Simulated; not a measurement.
# Si2Tl, r2SCAN with spin-orbit coupling: a self-consistent calculation at fixed positions

Program: an electronic-structure code (development build), plane waves with its own PAW datasets. The cell is a known structure type with other elements put in, at an estimated volume. It was generated, and needn't be a real material.

## Input

Lengths are in Å, energies in eV and positions fractional. Keys for the starting density, mixing and convergence are left out.

```yaml
crystal:
  lattice:
    - [3.760052, 0.0, 0.0]
    - [-1.880026, 3.256305, 0.0]
    - [0.0, 0.0, 4.060856]
  atoms:
    - { symbol: Si, position: [0.3333, 0.6667, 0.5] }
    - { symbol: Si, position: [0.6666, 0.3333, 0.5] }
    - { symbol: Tl, position: [0.0, 0.0, 0.0] }
kpoints:
  mp_grid: { grid: [6, 6, 5], shift: [0.0, 0.0, 0.5] }
magnetization:
  noncollinear: true
  spin_orbit: true
scf:
  occupations: { method: fermi_dirac }
hamiltonian:
  pseudopotentials: { kind: paw_fr }
  xc: r2scan
basis:
  ecutwfc: 500
```

## Result

- Free energy: -12700.7573 eV per cell, -4233.5858 eV per atom (its zero depends on the PAW datasets)
- Energy extrapolated to zero smearing: -12700.7410 eV per cell
- Valence electrons: 21
- k-points at the start of the run: 39
- Spin: spinor wavefunctions, with every site's spin moment under 0.01 μB

Electrons near each atom are the smooth valence density's integral over a sphere (radii in Å: Si 1.40, Tl 1.40). The spheres may overlap, only waves up to 11 Å⁻¹ are summed, and the values aren't ionic charges.

| Atom | Electrons |
|---|---|
| Si 1 | 4.00 |
| Si 2 | 4.00 |
| Tl 3 | 11.50 |

Long-wave Fourier components of the smooth valence density, as its integral over the cell times exp(-iG·r), in electrons:

| h k l | d, Å | Re | Im |
|---|---|---|---|
| 0 0 1 | 4.061 | 4.94 | 0.00 |
| 0 1 0 | 3.256 | 6.16 | 0.00 |
| 1 0 0 | 3.256 | 6.16 | 0.00 |
| 1 -1 0 | 3.256 | 6.16 | 0.00 |
| 0 1 1 | 2.540 | 6.29 | 0.00 |
| 0 1 -1 | 2.540 | 6.29 | 0.00 |
| 1 0 1 | 2.540 | 6.29 | 0.00 |
| 1 0 -1 | 2.540 | 6.29 | 0.00 |
| 1 -1 1 | 2.540 | 6.29 | 0.00 |
| 1 -1 -1 | 2.540 | 6.29 | 0.00 |
| 0 0 2 | 2.030 | 4.14 | 0.00 |
| 1 1 0 | 1.880 | 3.03 | 0.00 |
| 1 -2 0 | 1.880 | 3.03 | 0.00 |
| 2 -1 0 | 1.880 | 3.03 | 0.00 |

This state isn't known to be the ground state.
